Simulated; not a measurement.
# Ca2Tl6, r2SCAN: a self-consistent calculation at fixed positions

Program: an electronic-structure code (development build), plane waves with its own PAW datasets. The cell is strained, with displaced atoms. It was generated, and needn't be a real material.

## Input

Lengths are in Å, energies in eV and positions fractional. Keys for the starting density, mixing and convergence are left out.

```yaml
crystal:
  lattice:
    - [4.879695, -0.000883, -4.879727]
    - [-0.000197, 4.879189, 0.000686]
    - [4.879486, 0.000489, 4.879518]
  atoms:
    - { symbol: Ca, position: [0.072996, 0.991596, 0.017181] }
    - { symbol: Ca, position: [0.529661, 0.029845, 0.566684] }
    - { symbol: Tl, position: [0.233236, 0.496132, 0.780752] }
    - { symbol: Tl, position: [0.797747, 0.520558, 0.250264] }
    - { symbol: Tl, position: [0.974903, 0.977191, 0.535881] }
    - { symbol: Tl, position: [0.458056, 0.982003, 0.061697] }
    - { symbol: Tl, position: [0.23751, 0.46891, 0.21554] }
    - { symbol: Tl, position: [0.704151, 0.457045, 0.720493] }
kpoints:
  mp_grid: { grid: [3, 4, 3], shift: [0.0, 0.5, 0.0] }
magnetization:
  spin_polarized: false
scf:
  occupations: { method: fermi_dirac }
  lower_state_search: "off"
hamiltonian:
  pseudopotentials: { kind: paw }
  xc: r2scan
basis:
  ecutwfc: 500
```

## Result

- Free energy: -72394.7480 eV per cell, -9049.3435 eV per atom (its zero depends on the PAW datasets)
- Energy extrapolated to zero smearing: -72394.6597 eV per cell
- Valence electrons: 98
- k-points at the start of the run: 18
- Spin: not polarised

Electrons near each atom are the smooth valence density's integral over a sphere (radii in Å: Ca 1.40, Tl 1.40). The spheres may overlap, only waves up to 11 Å⁻¹ are summed, and the values aren't ionic charges.

| Atom | Electrons |
|---|---|
| Ca 1 | 8.55 |
| Ca 2 | 8.48 |
| Tl 3 | 11.35 |
| Tl 4 | 11.28 |
| Tl 5 | 11.29 |
| Tl 6 | 11.37 |
| Tl 7 | 11.39 |
| Tl 8 | 11.36 |

Long-wave Fourier components of the smooth valence density, as the integral over the cell of the density times exp(-iG·r), in electrons:

| h k l | d, Å | Re | Im |
|---|---|---|---|
| 1 0 0 | 6.901 | 1.73 | -4.30 |
| 0 0 1 | 6.901 | 2.66 | 0.70 |
| 1 0 -1 | 4.880 | -2.00 | -11.0 |
| 1 0 1 | 4.880 | -6.25 | -17.8 |
| 0 1 0 | 4.879 | -4.53 | -2.05 |
| 1 -1 0 | 3.985 | -1.81 | -4.53 |
| 0 1 1 | 3.984 | 0.97 | 2.08 |
| 0 1 -1 | 3.984 | -4.38 | 0.42 |
| 1 1 0 | 3.983 | -2.36 | 0.92 |
| 1 -1 -1 | 3.451 | -3.11 | -1.17 |
| 2 0 0 | 3.450 | -5.03 | -3.55 |
| 1 -1 1 | 3.450 | -4.93 | 1.97 |
| 0 0 2 | 3.450 | -6.95 | -18.1 |
| 1 1 1 | 3.450 | -8.58 | 4.91 |

This state isn't known to be the ground state.
